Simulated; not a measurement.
# O2Gd2F2, LC-ωPBE: a self-consistent calculation at fixed positions

Program: an electronic-structure code (development build), plane waves with its own PAW datasets. The cell is a known structure type with other elements put in, at an estimated volume. It was generated, and needn't be a real material.

## Input

Lengths are in Å, energies in eV and positions fractional. Keys for the starting density, mixing and convergence are left out.

```yaml
crystal:
  lattice:
    - [1.982513, 3.433804, 0.0]
    - [-1.982513, 3.433804, 0.0]
    - [0.0, -2.289203, 6.567393]
  atoms:
    - { symbol: O, position: [0.1218, 0.1218, 0.3654], spin: 0.0 }
    - { symbol: O, position: [0.8782, 0.8782, 0.6346], spin: 0.0 }
    - { symbol: Gd, position: [0.2424, 0.2424, 0.7272], spin: 7.0 }
    - { symbol: Gd, position: [0.7576, 0.7576, 0.2728], spin: -7.0 }
    - { symbol: F, position: [0.3701, 0.3701, 0.1103], spin: 0.0 }
    - { symbol: F, position: [0.6299, 0.6299, 0.8897], spin: 0.0 }
kpoints:
  mp_grid: { grid: [3, 3, 2], shift: [0, 0, 0] }
magnetization:
  spin_polarized: true
scf:
  occupations: { method: fermi_dirac }
hamiltonian:
  pseudopotentials: { kind: paw }
  xc: lc_wpbe
basis:
  ecutwfc: 420
```

## Result

The hybrid ran on the mesh above. Its free energy and density were then corrected to a 5×5×3 mesh, by adding the change that a PBE run showed between the two meshes.

- Free energy: -21421.7484 eV per cell, -3570.2914 eV per atom (its zero depends on the PAW datasets)
- Valence electrons: 62
- k-points at the start of the run: 8
- Spin: collinear
- Total spin moment of the cell: about 0.0 μB

Electrons near each atom are the smooth valence density's integral over a sphere (radii in Å: O 0.95, Gd 1.40, F 0.96). The spheres may overlap, only waves up to 11 Å⁻¹ are summed, and the values aren't ionic charges. The spin moments are the program's own, from other spheres that don't overlap.

| Atom | Electrons | Spin moment, μB |
|---|---|---|
| O 1 | 5.73 | 0.01 |
| O 2 | 5.73 | -0.01 |
| Gd 3 | 15.53 | 6.88 |
| Gd 4 | 15.53 | -6.88 |
| F 5 | 6.75 | 0.00 |
| F 6 | 6.75 | 0.00 |

Long-wave Fourier components of the smooth valence density, as its integral over the cell times exp(-iG·r), in electrons:

| h k l | d, Å | Re | Im |
|---|---|---|---|
| 0 0 1 | 6.567 | -1.83 | 0.00 |
| 1 0 0 | 3.383 | 0.28 | 0.00 |
| 1 1 -1 | 3.383 | 0.28 | 0.00 |
| 0 1 0 | 3.383 | 0.28 | 0.00 |
| 0 0 2 | 3.284 | -20.5 | 0.00 |
| 1 0 -1 | 3.243 | -22.3 | 0.00 |
| 1 1 0 | 3.243 | -22.3 | 0.00 |
| 0 1 -1 | 3.243 | -22.3 | 0.00 |
| 1 0 1 | 2.817 | -0.18 | 0.00 |
| 1 1 -2 | 2.817 | -0.18 | 0.00 |
| 0 1 1 | 2.817 | -0.18 | 0.00 |
| 1 0 -2 | 2.589 | 3.85 | 0.00 |
| 1 1 1 | 2.589 | 3.85 | 0.00 |
| 0 1 -2 | 2.589 | 3.85 | 0.00 |

This state isn't known to be the ground state.
